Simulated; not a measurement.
# Bi4O4Cu4, PBE: a self-consistent calculation at fixed positions

Program: an electronic-structure code (development build), plane waves with its own PAW datasets. The cell is a known structure type with other elements put in, at an estimated volume. It was generated, and needn't be a real material.

## Input

Lengths are in Å, energies in eV and positions fractional. Keys for the starting density, mixing and convergence are left out.

```yaml
crystal:
  lattice:
    - [3.59600741, 0.0, 0.0]
    - [0.0, 3.59600741, 0.0]
    - [0.0, 0.0, 13.60691462]
  atoms:
    - { symbol: Bi, position: [0.25, 0.25, 0.0857] }
    - { symbol: Bi, position: [0.25, 0.25, 0.5857] }
    - { symbol: Bi, position: [0.75, 0.75, 0.4143] }
    - { symbol: Bi, position: [0.75, 0.75, 0.9143] }
    - { symbol: O, position: [0.25, 0.75, 0.0] }
    - { symbol: O, position: [0.25, 0.75, 0.5] }
    - { symbol: O, position: [0.75, 0.25, 0.0] }
    - { symbol: O, position: [0.75, 0.25, 0.5] }
    - { symbol: Cu, position: [0.25, 0.25, 0.32295] }
    - { symbol: Cu, position: [0.25, 0.25, 0.82295] }
    - { symbol: Cu, position: [0.75, 0.75, 0.17705] }
    - { symbol: Cu, position: [0.75, 0.75, 0.67705] }
kpoints:
  mp_grid: { grid: [5, 5, 2], shift: [0.5, 0.5, 0.5] }
magnetization:
  spin_polarized: true
scf:
  occupations: { method: fermi_dirac }
hamiltonian:
  pseudopotentials: { kind: paw }
  xc: pbe
basis:
  ecutwfc: 420
```

## Result

- Free energy: -78343.0865 eV per cell, -6528.5905 eV per atom (its zero depends on the PAW datasets)
- Energy extrapolated to zero smearing: -78343.0437 eV per cell
- Valence electrons: 160
- k-points at the start of the run: 6
- Spin: collinear, with every site's spin moment under 0.01 μB

Electrons near each atom are the smooth valence density's integral over a sphere (radii in Å: Bi 1.40, O 0.95, Cu 1.40). The spheres may overlap, only waves up to 11 Å⁻¹ are summed, and the values aren't ionic charges.

| Atom | Electrons |
|---|---|
| Bi 1 | 13.10 |
| Bi 2 | 13.10 |
| Bi 3 | 13.10 |
| Bi 4 | 13.10 |
| O 5 | 5.86 |
| O 6 | 5.86 |
| O 7 | 5.86 |
| O 8 | 5.86 |
| Cu 9 | 18.39 |
| Cu 10 | 18.39 |
| Cu 11 | 18.39 |
| Cu 12 | 18.39 |

Long-wave Fourier components of the smooth valence density, as its integral over the cell times exp(-iG·r), in electrons:

| h k l | d, Å | Re | Im |
|---|---|---|---|
| 0 0 2 | 6.803 | 3.37 | 0.00 |
| 0 0 4 | 3.402 | -16.8 | 0.00 |
| 0 1 2 | 3.179 | 18.1 | 0.00 |
| 0 1 -2 | 3.179 | -18.1 | 0.00 |
| 1 0 2 | 3.179 | 18.1 | 0.00 |
| 1 0 -2 | 3.179 | -18.1 | 0.00 |
| 1 1 0 | 2.543 | -63.4 | 0.00 |
| 1 -1 0 | 2.543 | 63.4 | 0.00 |
| 0 1 4 | 2.471 | -71.6 | 0.00 |
| 0 1 -4 | 2.471 | 71.6 | 0.00 |
| 1 0 4 | 2.471 | -71.6 | 0.00 |
| 1 0 -4 | 2.471 | 71.6 | 0.00 |
| 1 1 2 | 2.382 | 35.1 | 0.00 |
| 1 1 -2 | 2.382 | 35.1 | 0.00 |

This state isn't known to be the ground state.
